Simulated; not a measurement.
# SiCaCd4Li2, PBE: a self-consistent calculation at fixed positions

Program: an electronic-structure code (development build), plane waves with its own PAW datasets. The cell is a known structure type with other elements put in, at an estimated volume. It was generated, and needn't be a real material.

## Input

Lengths are in Å, energies in eV and positions fractional. Keys for the starting density, mixing and convergence are left out.

```yaml
crystal:
  lattice:
    - [-2.988314, 2.988314, 3.840342]
    - [2.988314, -2.988314, 3.840342]
    - [2.988314, 2.988314, -3.840342]
  atoms:
    - { symbol: Si, position: [0.0, 0.0, 0.0] }
    - { symbol: Ca, position: [0.5, 0.5, 0.0] }
    - { symbol: Cd, position: [0.331, 0.331, 0.378] }
    - { symbol: Cd, position: [0.669, 0.047, 0.0] }
    - { symbol: Cd, position: [0.953, 0.953, 0.622] }
    - { symbol: Cd, position: [0.047, 0.669, 0.0] }
    - { symbol: Li, position: [0.75, 0.25, 0.5] }
    - { symbol: Li, position: [0.25, 0.75, 0.5] }
kpoints:
  mp_grid: { grid: [4, 4, 4], shift: [0.5, 0.5, 0.5] }
magnetization:
  spin_polarized: false
scf:
  occupations: { method: fermi_dirac, width: 0.0224 }
  lower_state_search: "off"
hamiltonian:
  pseudopotentials: { kind: paw }
  xc: pbe
basis:
  ecutwfc: 420
```

## Result

- Free energy: -35864.7847 eV per cell, -4483.0981 eV per atom (its zero depends on the PAW datasets)
- Energy extrapolated to zero smearing: -35864.7809 eV per cell
- Valence electrons: 100
- k-points at the start of the run: 11
- Spin: not polarised

Electrons near each atom are the smooth valence density's integral over a sphere (radii in Å: Si 1.40, Ca 1.40, Cd 1.40, Li 1.40). The spheres may overlap, only waves up to 11 Å⁻¹ are summed, and the values aren't ionic charges.

| Atom | Electrons |
|---|---|
| Si 1 | 7.19 |
| Ca 2 | 8.64 |
| Cd 3 | 19.34 |
| Cd 4 | 19.34 |
| Cd 5 | 19.34 |
| Cd 6 | 19.34 |
| Li 7 | 3.44 |
| Li 8 | 3.44 |

Long-wave Fourier components of the smooth valence density, as its integral over the cell times exp(-iG·r), in electrons:

| h k l | d, Å | Re | Im |
|---|---|---|---|
| 1 0 0 | 4.717 | 10.6 | 0.00 |
| 0 1 0 | 4.717 | 10.6 | 0.00 |
| 0 1 -1 | 4.717 | 10.6 | 0.00 |
| 1 0 -1 | 4.717 | 10.6 | 0.00 |
| 0 0 1 | 4.226 | 13.7 | 0.00 |
| 1 -1 0 | 4.226 | 13.7 | 0.00 |
| 1 1 -1 | 3.840 | -8.72 | 0.00 |
| 1 -1 1 | 2.988 | -28.0 | 0.00 |
| 1 -1 -1 | 2.988 | -28.0 | 0.00 |
| 0 2 -1 | 2.842 | 8.37 | -43.4 |
| 1 1 0 | 2.842 | 8.37 | 43.4 |
| 1 1 -2 | 2.842 | 8.37 | 43.4 |
| 2 0 -1 | 2.842 | 8.37 | -43.4 |
| 0 1 1 | 2.524 | -12.1 | 23.4 |

This state isn't known to be the ground state.
